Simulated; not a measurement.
# LiScIn, r2SCAN with spin-orbit coupling: a self-consistent calculation at fixed positions

Program: an electronic-structure code (development build), plane waves with its own PAW datasets. The cell is a known structure type with other elements put in, then strained and with its atoms displaced. It was generated, and needn't be a real material.

## Input

Lengths are in Å, energies in eV and positions fractional. Keys for the starting density, mixing and convergence are left out.

```yaml
crystal:
  lattice:
    - [-0.03883, 3.193332, 3.228827]
    - [3.225389, -0.0094, 3.199397]
    - [3.213051, 3.151564, 0.002938]
  atoms:
    - { symbol: Li, position: [0.497004, 0.470153, 0.498111] }
    - { symbol: Sc, position: [0.012709, 0.96956, 0.999733] }
    - { symbol: In, position: [0.275639, 0.246789, 0.287845] }
kpoints:
  mp_grid: { grid: [5, 5, 5], shift: [0.0, 0.5, 0.5] }
magnetization:
  noncollinear: true
  spin_orbit: true
scf:
  occupations: { method: fermi_dirac }
hamiltonian:
  pseudopotentials: { kind: paw_fr }
  xc: r2scan
basis:
  ecutwfc: 500
```

## Result

- Free energy: -7946.8115 eV per cell, -2648.9372 eV per atom (its zero depends on the PAW datasets)
- Energy extrapolated to zero smearing: -7946.7488 eV per cell
- Valence electrons: 27
- k-points at the start of the run: 63
- Spin: spinor wavefunctions, with every site's spin moment under 0.01 μB

Electrons near each atom are the smooth valence density's integral over a sphere (radii in Å: Li 1.40, Sc 1.40, In 1.40). The spheres may overlap, only waves up to 11 Å⁻¹ are summed, and the values aren't ionic charges.

| Atom | Electrons |
|---|---|
| Li 1 | 2.88 |
| Sc 2 | 9.50 |
| In 3 | 11.82 |

Long-wave Fourier components of the smooth valence density, as its integral over the cell times exp(-iG·r), in electrons:

| h k l | d, Å | Re | Im |
|---|---|---|---|
| 1 0 0 | 3.748 | 3.76 | -9.53 |
| 0 1 0 | 3.703 | 5.25 | -7.94 |
| 1 1 1 | 3.688 | 8.56 | 8.63 |
| 0 0 1 | 3.683 | 3.04 | -8.66 |
| 0 1 1 | 3.238 | 0.51 | 3.40 |
| 1 1 0 | 3.212 | 0.48 | 2.25 |
| 1 0 1 | 3.177 | 1.08 | 2.64 |
| 1 0 -1 | 2.290 | 12.0 | 0.06 |
| 1 -1 0 | 2.286 | 11.7 | -2.56 |
| 1 2 1 | 2.271 | 11.2 | 0.13 |
| 2 1 1 | 2.270 | 11.1 | -2.32 |
| 1 1 2 | 2.250 | 10.8 | -2.27 |
| 0 1 -1 | 2.248 | 11.5 | 2.57 |
| 1 -1 -1 | 1.963 | 2.12 | 3.64 |

A later search on this cell and these settings reached a state 1.5 meV per atom lower, so the state above isn't the ground state.
